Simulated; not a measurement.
# Be4O4, r2SCAN: a self-consistent calculation at fixed positions

Program: an electronic-structure code (development build), plane waves with its own PAW datasets. The cell is a slab in vacuum. It was generated, and needn't be a real material.

## Input

Lengths are in Å, energies in eV and positions fractional. Keys for the starting density, mixing and convergence are left out.

```yaml
crystal:
  lattice:
    - [5.093816, 0.0, 0.0]
    - [-0.703647, 2.571705, 0.0]
    - [0.0, 0.0, 20.09038367]
  atoms:
    - { symbol: Be, position: [0.138793, 0.106174, 0.46260126] }
    - { symbol: Be, position: [0.354869, 0.71666, 0.56279789] }
    - { symbol: Be, position: [0.653982, 0.353899, 0.47992065] }
    - { symbol: Be, position: [0.880374, 0.937404, 0.57691201] }
    - { symbol: O, position: [0.424042, 0.263566, 0.42308799] }
    - { symbol: O, position: [0.643285, 0.84268, 0.52153027] }
    - { symbol: O, position: [0.976956, 0.533536, 0.44053472] }
    - { symbol: O, position: [0.164114, 0.10949, 0.53965153] }
kpoints:
  mp_grid: { grid: [4, 7, 1], shift: [0.5, 0.0, 0.0] }
magnetization:
  spin_polarized: false
scf:
  occupations: { method: gaussian, width: 0.0614 }
  lower_state_search: "off"
hamiltonian:
  pseudopotentials: { kind: paw }
  xc: r2scan
efield:
  axis: 3
  dipole_correction: true
basis:
  ecutwfc: 500
```

## Result

- Free energy: -2650.5125 eV per cell, -331.3141 eV per atom (its zero depends on the PAW datasets)
- Energy extrapolated to zero smearing: -2650.5090 eV per cell
- Valence electrons: 32
- k-points at the start of the run: 14
- Spin: not polarised

Electrons near each atom are the smooth valence density's integral over a sphere (radii in Å: Be 1.31, O 0.95). The spheres may overlap, only waves up to 11 Å⁻¹ are summed, and the values aren't ionic charges.

| Atom | Electrons |
|---|---|
| Be 1 | 5.12 |
| Be 2 | 3.26 |
| Be 3 | 4.73 |
| Be 4 | 3.14 |
| O 5 | 5.54 |
| O 6 | 5.99 |
| O 7 | 5.77 |
| O 8 | 5.95 |

Long-wave Fourier components of the smooth valence density, as its integral over the cell times exp(-iG·r), in electrons:

| h k l | d, Å | Re | Im |
|---|---|---|---|
| 0 0 1 | 20.090 | -29.8 | -1.85 |
| 0 0 2 | 10.045 | 23.8 | 3.20 |
| 0 0 3 | 6.697 | -15.7 | -3.56 |
| 0 0 4 | 5.023 | 7.44 | 2.54 |
| 1 0 0 | 4.913 | 0.35 | -2.04 |
| 1 0 1 | 4.773 | -0.87 | 2.26 |
| 1 0 -1 | 4.773 | 0.07 | 1.21 |
| 1 0 2 | 4.414 | 1.14 | -1.57 |
| 1 0 -2 | 4.414 | -0.15 | -0.18 |
| 0 0 5 | 4.018 | -0.54 | -0.21 |
| 1 0 3 | 3.961 | -0.95 | -0.05 |
| 1 0 -3 | 3.961 | -0.13 | -0.71 |
| 1 0 4 | 3.512 | 0.22 | 2.26 |
| 1 0 -4 | 3.512 | 0.52 | 1.27 |

This state isn't known to be the ground state.
